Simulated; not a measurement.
# Fe2, LDA: a self-consistent calculation at fixed positions

Program: an electronic-structure code (development build), plane waves with its own PAW datasets. The cell is a known structure type with other elements put in, at an estimated volume. It was generated, and needn't be a real material.

## Input

Lengths are in Å, energies in eV and positions fractional. Keys for the starting density, mixing and convergence are left out.

```yaml
crystal:
  lattice:
    - [2.86285192, 0.0, 0.0]
    - [0.0, 2.86285192, 0.0]
    - [0.0, 0.0, 2.86285192]
  atoms:
    - { symbol: Fe, position: [0.0, 0.0, 0.0], spin: 3.55, spin_axis: [0.0, 0.0, 1.0] }
    - { symbol: Fe, position: [0.5, 0.5, 0.5], spin: 3.55, spin_axis: [0.86603, 0.0, -0.5] }
kpoints:
  mp_grid: { grid: [6, 6, 6], shift: [0.0, 0.0, 0.0] }
magnetization:
  noncollinear: true
  spin_orbit: false
scf:
  occupations: { method: cold, width: 0.0356 }
hamiltonian:
  pseudopotentials: { kind: paw }
  xc: lda
basis:
  ecutwfc: 420
```

## Result

The moments were held by a constraint that the input above leaves out: spin_locking {"lock_directions": true}.

- Free energy: -8839.0696 eV per cell, -4419.5348 eV per atom (its zero depends on the PAW datasets)
- Energy extrapolated to zero smearing: -8839.0695 eV per cell
- Valence electrons: 32
- k-points at the start of the run: 20
- Spin: spinor wavefunctions
- Total spin moment of the cell: about (1.6, 0.0, 0.9) μB

Electrons near each atom are the smooth valence density's integral over a sphere (radii in Å: Fe 1.40). The spheres may overlap, only waves up to 11 Å⁻¹ are summed, and the values aren't ionic charges. The spin moments are the program's own, under a smooth weight round each atom that overlaps its neighbours', so an atom can show some of a neighbour's spin and they needn't add up to the total.

| Atom | Electrons | Spin moment (x, y, z), μB |
|---|---|---|
| Fe 1 | 15.91 | 0.03, 0.00, 1.77 |
| Fe 2 | 15.91 | 1.55, 0.00, -0.86 |

Long-wave Fourier components of the smooth valence density, as its integral over the cell times exp(-iG·r), in electrons:

| h k l | d, Å | Re | Im |
|---|---|---|---|
| 0 1 1 | 2.024 | 16.9 | 0.00 |
| 0 1 -1 | 2.024 | 16.9 | 0.00 |
| 1 0 1 | 2.024 | 16.9 | 0.00 |
| 1 0 -1 | 2.024 | 16.9 | 0.00 |
| 1 1 0 | 2.024 | 16.9 | 0.00 |
| 1 -1 0 | 2.024 | 16.9 | 0.00 |
| 0 0 2 | 1.431 | 11.0 | 0.00 |
| 0 2 0 | 1.431 | 11.0 | 0.00 |
| 2 0 0 | 1.431 | 11.0 | 0.00 |
| 1 1 2 | 1.169 | 7.46 | 0.00 |
| 1 1 -2 | 1.169 | 7.46 | 0.00 |
| 1 2 1 | 1.169 | 7.46 | 0.00 |
| 1 2 -1 | 1.169 | 7.46 | 0.00 |
| 1 -2 1 | 1.169 | 7.46 | 0.00 |
